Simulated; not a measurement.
# K2SeI6, a composed functional: a self-consistent calculation at fixed positions

Program: an electronic-structure code (development build), plane waves with its own PAW datasets. The cell is a known structure type with other elements put in, then strained and with its atoms displaced. It was generated, and needn't be a real material.

## Input

Lengths are in Å, energies in eV and positions fractional. Keys for the starting density, mixing and convergence are left out.

```yaml
crystal:
  lattice:
    - [-0.00509, 5.630802, 5.541901]
    - [5.551001, -0.037, 5.57381]
    - [5.555372, 5.667083, -0.04137]
  atoms:
    - { symbol: K, position: [0.244947, 0.259359, 0.257966] }
    - { symbol: K, position: [0.755478, 0.749908, 0.750687] }
    - { symbol: Se, position: [0.001256, 0.99392, 0.999601] }
    - { symbol: I, position: [0.761384, 0.255605, 0.23423] }
    - { symbol: I, position: [0.243592, 0.753981, 0.244798] }
    - { symbol: I, position: [0.239575, 0.761893, 0.754866] }
    - { symbol: I, position: [0.764964, 0.248039, 0.752839] }
    - { symbol: I, position: [0.243769, 0.249385, 0.756279] }
    - { symbol: I, position: [0.753874, 0.755893, 0.24226] }
kpoints:
  mp_grid: { grid: [3, 3, 3], shift: [0.5, 0.5, 0.0] }
magnetization:
  spin_polarized: false
scf:
  occupations: { method: fermi_dirac }
  lower_state_search: "off"
hamiltonian:
  pseudopotentials: { kind: paw }
  xc: { exchange: r2scan, correlation: pbe }
basis:
  ecutwfc: 500
```

## Result

- Free energy: -53734.7105 eV per cell, -5970.5234 eV per atom (its zero depends on the PAW datasets)
- Energy extrapolated to zero smearing: -53734.7103 eV per cell
- Valence electrons: 136
- k-points at the start of the run: 14
- Spin: not polarised

Electrons near each atom are the smooth valence density's integral over a sphere (radii in Å: K 1.40, Se 1.40, I 1.40). The spheres may overlap, only waves up to 11 Å⁻¹ are summed, and the values aren't ionic charges.

| Atom | Electrons |
|---|---|
| K 1 | 7.79 |
| K 2 | 7.79 |
| Se 3 | 14.87 |
| I 4 | 15.10 |
| I 5 | 15.09 |
| I 6 | 15.12 |
| I 7 | 15.09 |
| I 8 | 15.09 |
| I 9 | 15.10 |

Long-wave Fourier components of the smooth valence density, as its integral over the cell times exp(-iG·r), in electrons:

| h k l | d, Å | Re | Im |
|---|---|---|---|
| 0 0 1 | 6.497 | 18.1 | 0.11 |
| 0 1 0 | 6.491 | 15.7 | 0.44 |
| 1 0 0 | 6.442 | 19.9 | -0.16 |
| 1 1 1 | 6.434 | 17.6 | 0.31 |
| 1 0 1 | 5.667 | 28.4 | 2.15 |
| 1 1 0 | 5.578 | 28.0 | -1.49 |
| 0 1 1 | 5.556 | 28.2 | 1.66 |
| 0 1 -1 | 4.002 | -0.36 | -0.90 |
| 1 -1 0 | 3.968 | -0.12 | -0.42 |
| 1 1 2 | 3.967 | -0.17 | -0.42 |
| 2 1 1 | 3.950 | -0.04 | 0.14 |
| 1 0 -1 | 3.940 | -0.03 | 0.20 |
| 1 2 1 | 3.933 | -0.33 | 1.49 |
| 1 0 2 | 3.419 | 11.7 | 0.10 |

This state isn't known to be the ground state.
